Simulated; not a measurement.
# Pd2Ir2, a composed functional: a self-consistent calculation at fixed positions

Program: an electronic-structure code (development build), plane waves with its own PAW datasets. The cell is a crystal's, with a point defect. It was generated, and needn't be a real material.

## Input

Lengths are in Å, energies in eV and positions fractional. Keys for the starting density, mixing and convergence are left out.

```yaml
crystal:
  lattice:
    - [0.099867, 4.069981, 0.038066]
    - [4.065146, 0.099867, 0.034854]
    - [2.03947, 2.037922, -5.089022]
  atoms:
    - { symbol: Pd, position: [0.725803, 0.21867, 0.506702] }
    - { symbol: Pd, position: [0.247292, 0.762616, 0.486031] }
    - { symbol: Ir, position: [0.373862, 0.346721, 0.28774] }
    - { symbol: Ir, position: [0.61413, 0.61802, 0.770154] }
kpoints:
  mp_grid: { grid: [5, 5, 4], shift: [0.0, 0.5, 0.5] }
magnetization:
  spin_polarized: false
scf:
  occupations: { method: fermi_dirac }
  lower_state_search: "off"
hamiltonian:
  pseudopotentials: { kind: paw }
  xc: { exchange: r2scan, correlation: pbesol }
basis:
  ecutwfc: 500
```

## Result

- Free energy: -37904.4638 eV per cell, -9476.1160 eV per atom (its zero depends on the PAW datasets)
- Energy extrapolated to zero smearing: -37904.3611 eV per cell
- Valence electrons: 70
- k-points at the start of the run: 50
- Spin: not polarised

Electrons near each atom are the smooth valence density's integral over a sphere (radii in Å: Pd 1.40, Ir 1.40). The spheres may overlap, only waves up to 11 Å⁻¹ are summed, and the values aren't ionic charges.

| Atom | Electrons |
|---|---|
| Pd 1 | 18.00 |
| Pd 2 | 17.94 |
| Ir 3 | 16.55 |
| Ir 4 | 16.02 |

Long-wave Fourier components of the smooth valence density, as its integral over the cell times exp(-iG·r), in electrons:

| h k l | d, Å | Re | Im |
|---|---|---|---|
| 0 0 1 | 5.124 | -31.9 | -0.40 |
| 1 0 0 | 3.803 | -19.2 | -0.80 |
| 0 1 0 | 3.797 | -11.9 | -1.49 |
| 1 0 1 | 3.756 | -15.0 | 2.20 |
| 0 1 1 | 3.755 | -18.9 | 1.02 |
| 1 1 1 | 2.946 | -2.77 | -4.42 |
| 1 -1 0 | 2.806 | -3.44 | -1.93 |
| 1 0 -1 | 2.639 | 15.1 | 2.94 |
| 0 1 -1 | 2.635 | 8.98 | 3.80 |
| 0 1 2 | 2.594 | 12.4 | -3.11 |
| 1 0 2 | 2.593 | 14.2 | -4.16 |
| 1 1 0 | 2.582 | 19.0 | 2.71 |
| 0 0 2 | 2.562 | 4.55 | 6.80 |
| 1 1 2 | 2.527 | 18.2 | 4.00 |

This state isn't known to be the ground state.
